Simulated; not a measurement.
# Ru3Zr3Si3, a composed functional: a self-consistent calculation at fixed positions

Program: an electronic-structure code (development build), plane waves with its own PAW datasets. The cell is strained, with displaced atoms. It was generated, and needn't be a real material.

## Input

Lengths are in Å, energies in eV and positions fractional. Keys for the starting density, mixing and convergence are left out.

```yaml
crystal:
  lattice:
    - [3.356623, 5.786741, 0.017926]
    - [-3.379155, 5.799749, -0.051012]
    - [0.037871, -0.010494, 3.719888]
  atoms:
    - { symbol: Ru, position: [0.2271, 0.762738, 0.033422] }
    - { symbol: Ru, position: [0.72563, 0.006343, 0.031214] }
    - { symbol: Ru, position: [0.991622, 0.241826, 0.043007] }
    - { symbol: Zr, position: [0.608346, 0.433382, 0.49027] }
    - { symbol: Zr, position: [0.419072, 0.012524, 0.537526] }
    - { symbol: Zr, position: [0.019232, 0.592523, 0.510347] }
    - { symbol: Si, position: [0.010625, 0.99206, 0.508315] }
    - { symbol: Si, position: [0.336759, 0.326788, 0.006968] }
    - { symbol: Si, position: [0.723193, 0.641164, 0.973709] }
kpoints:
  mp_grid: { grid: [3, 3, 5], shift: [0.0, 0.0, 0.5] }
magnetization:
  spin_polarized: false
scf:
  occupations: { method: methfessel_paxton, width: 0.0129 }
  lower_state_search: "off"
hamiltonian:
  pseudopotentials: { kind: paw }
  xc:
    exchange: { pbe: { weight: 1.0, kappa: 0.499, mu: 0.2336 } }
    correlation: pbe
basis:
  ecutwfc: 420
```

## Result

- Free energy: -32101.5503 eV per cell, -3566.8389 eV per atom (its zero depends on the PAW datasets)
- Energy extrapolated to zero smearing: -32101.5503 eV per cell
- Valence electrons: 96
- k-points at the start of the run: 23
- Spin: not polarised

Electrons near each atom are the smooth valence density's integral over a sphere (radii in Å: Ru 1.40, Zr 1.40, Si 1.40). The spheres may overlap, only waves up to 11 Å⁻¹ are summed, and the values aren't ionic charges.

| Atom | Electrons |
|---|---|
| Ru 1 | 15.32 |
| Ru 2 | 15.36 |
| Ru 3 | 15.39 |
| Zr 4 | 10.10 |
| Zr 5 | 10.13 |
| Zr 6 | 10.24 |
| Si 7 | 4.06 |
| Si 8 | 3.82 |
| Si 9 | 3.91 |

Long-wave Fourier components of the smooth valence density, as its integral over the cell times exp(-iG·r), in electrons:

| h k l | d, Å | Re | Im |
|---|---|---|---|
| 0 1 0 | 5.832 | 8.08 | -0.13 |
| 1 0 0 | 5.813 | 8.24 | 1.12 |
| 1 1 0 | 5.793 | 6.29 | 0.84 |
| 0 0 1 | 3.719 | 13.3 | -5.61 |
| 1 -1 0 | 3.367 | -16.8 | 5.05 |
| 1 2 0 | 3.356 | -17.7 | 10.0 |
| 2 1 0 | 3.345 | -6.63 | -8.97 |
| 0 1 -1 | 3.165 | 14.7 | -0.05 |
| 1 0 1 | 3.154 | 12.1 | -2.68 |
| 1 1 -1 | 3.138 | 11.4 | 5.32 |
| 1 1 1 | 3.122 | 11.1 | -3.17 |
| 1 0 -1 | 3.112 | 10.6 | 3.74 |
| 0 1 1 | 3.107 | 12.2 | -1.75 |
| 0 2 0 | 2.916 | 2.63 | -2.20 |

This state isn't known to be the ground state.
